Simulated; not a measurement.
# LiP2Br2, a composed functional: a self-consistent calculation at fixed positions

Program: an electronic-structure code (development build), plane waves with its own PAW datasets. The cell is a known structure type with other elements put in, at an estimated volume. It was generated, and needn't be a real material.

## Input

Lengths are in Å, energies in eV and positions fractional. Keys for the starting density, mixing and convergence are left out.

```yaml
crystal:
  lattice:
    - [0.0, 4.161071, 0.0]
    - [4.161071, 0.0, 0.0]
    - [2.080536, 2.080536, -6.847804]
  atoms:
    - { symbol: Li, position: [0.0, 0.0, 0.0] }
    - { symbol: P, position: [0.3607, 0.3607, 0.2786] }
    - { symbol: P, position: [0.6393, 0.6393, 0.7214] }
    - { symbol: Br, position: [0.75, 0.25, 0.5] }
    - { symbol: Br, position: [0.25, 0.75, 0.5] }
kpoints:
  mp_grid: { grid: [5, 5, 3], shift: [0.5, 0.5, 0.0] }
magnetization:
  spin_polarized: false
scf:
  occupations: { method: fermi_dirac, width: 0.0802 }
  lower_state_search: "off"
hamiltonian:
  pseudopotentials: { kind: paw }
  xc: { exchange: pbe, correlation: none }
basis:
  ecutwfc: 420
```

## Result

- Free energy: -7148.0428 eV per cell, -1429.6086 eV per atom (its zero depends on the PAW datasets)
- Energy extrapolated to zero smearing: -7148.0024 eV per cell
- Valence electrons: 27
- k-points at the start of the run: 24
- Spin: not polarised

Electrons near each atom are the smooth valence density's integral over a sphere (radii in Å: Li 1.40, P 1.39, Br 1.40). The spheres may overlap, only waves up to 11 Å⁻¹ are summed, and the values aren't ionic charges.

| Atom | Electrons |
|---|---|
| Li 1 | 2.21 |
| P 2 | 4.18 |
| P 3 | 4.18 |
| Br 4 | 6.22 |
| Br 5 | 6.22 |

Long-wave Fourier components of the smooth valence density, as its integral over the cell times exp(-iG·r), in electrons:

| h k l | d, Å | Re | Im |
|---|---|---|---|
| 0 0 1 | 6.848 | -10.6 | 0.00 |
| 0 1 0 | 3.981 | -1.53 | 0.00 |
| 0 1 1 | 3.981 | -1.53 | 0.00 |
| 1 0 0 | 3.981 | -1.53 | 0.00 |
| 1 0 1 | 3.981 | -1.53 | 0.00 |
| 0 0 2 | 3.424 | 4.72 | 0.00 |
| 0 1 2 | 3.075 | 4.86 | 0.00 |
| 0 1 -1 | 3.075 | 4.87 | 0.00 |
| 1 0 2 | 3.075 | 4.86 | 0.00 |
| 1 0 -1 | 3.075 | 4.87 | 0.00 |
| 1 1 1 | 2.942 | -0.46 | 0.00 |
| 1 -1 0 | 2.942 | -0.47 | 0.00 |
| 1 -1 1 | 2.703 | 5.73 | 0.00 |
| 1 -1 -1 | 2.703 | 5.73 | 0.00 |

This state isn't known to be the ground state.
